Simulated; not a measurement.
# CsS7P2Cr, r2SCAN: a self-consistent calculation at fixed positions

Program: an electronic-structure code (development build), plane waves with its own PAW datasets. The cell is a crystal's, with a point defect. It was generated, and needn't be a real material.

## Input

Lengths are in Å, energies in eV and positions fractional. Keys for the starting density, mixing and convergence are left out.

```yaml
crystal:
  lattice:
    - [4.341601, 4.844756, 0.043272]
    - [4.273572, -4.783564, -0.005279]
    - [0.862852, -0.027694, -6.718117]
  atoms:
    - { symbol: Cs, position: [0.896105, 0.1088, 0.002296] }
    - { symbol: S, position: [0.495624, 0.513334, 0.502489] }
    - { symbol: P, position: [0.941882, 0.671182, 0.573717] }
    - { symbol: P, position: [0.340257, 0.044482, 0.424017] }
    - { symbol: S, position: [0.679908, 0.653943, 0.762471] }
    - { symbol: Cr, position: [0.347886, 0.315118, 0.244495] }
    - { symbol: S, position: [0.849737, 0.534397, 0.329843] }
    - { symbol: S, position: [0.478131, 0.156912, 0.668262] }
    - { symbol: S, position: [0.167749, 0.545344, 0.716703] }
    - { symbol: S, position: [0.463495, 0.824562, 0.27921] }
    - { symbol: S, position: [6.7e-05, 0.980684, 0.505683] }
kpoints:
  mp_grid: { grid: [3, 3, 3], shift: [0.0, 0.5, 0.5] }
magnetization:
  spin_polarized: false
scf:
  occupations: { method: gaussian, width: 0.048 }
  lower_state_search: "off"
hamiltonian:
  pseudopotentials: { kind: paw }
  xc: r2scan
basis:
  ecutwfc: 500
```

## Result

- Free energy: -16924.8717 eV per cell, -1538.6247 eV per atom (its zero depends on the PAW datasets)
- Energy extrapolated to zero smearing: -16924.8634 eV per cell
- Valence electrons: 75
- k-points at the start of the run: 14
- Spin: not polarised

Electrons near each atom are the smooth valence density's integral over a sphere (radii in Å: Cs 1.40, S 1.32, P 1.39, Cr 1.40). The spheres may overlap, only waves up to 11 Å⁻¹ are summed, and the values aren't ionic charges.

| Atom | Electrons |
|---|---|
| Cs 1 | 6.69 |
| S 2 | 5.26 |
| P 3 | 5.77 |
| P 4 | 5.60 |
| S 5 | 5.47 |
| Cr 6 | 13.37 |
| S 7 | 5.42 |
| S 8 | 5.35 |
| S 9 | 5.42 |
| S 10 | 5.46 |
| S 11 | 5.60 |

Long-wave Fourier components of the smooth valence density, as its integral over the cell times exp(-iG·r), in electrons:

| h k l | d, Å | Re | Im |
|---|---|---|---|
| 0 0 1 | 6.722 | -16.4 | -7.45 |
| 1 0 0 | 6.442 | -6.81 | -5.71 |
| 0 1 0 | 6.344 | -5.15 | -5.52 |
| 1 0 1 | 4.865 | -4.69 | 12.0 |
| 0 1 1 | 4.857 | -5.51 | -5.79 |
| 1 -1 0 | 4.814 | 14.5 | -5.66 |
| 1 0 -1 | 4.463 | 12.6 | -2.93 |
| 0 1 -1 | 4.403 | 12.8 | -5.04 |
| 1 1 0 | 4.274 | -7.11 | 6.56 |
| 1 -1 -1 | 3.932 | -0.74 | 18.0 |
| 1 -1 1 | 3.895 | -3.73 | 4.03 |
| 1 1 1 | 3.827 | 2.75 | 3.52 |
| 1 1 -1 | 3.421 | 2.30 | -4.76 |
| 0 0 2 | 3.361 | -10.2 | -0.25 |

This state isn't known to be the ground state.
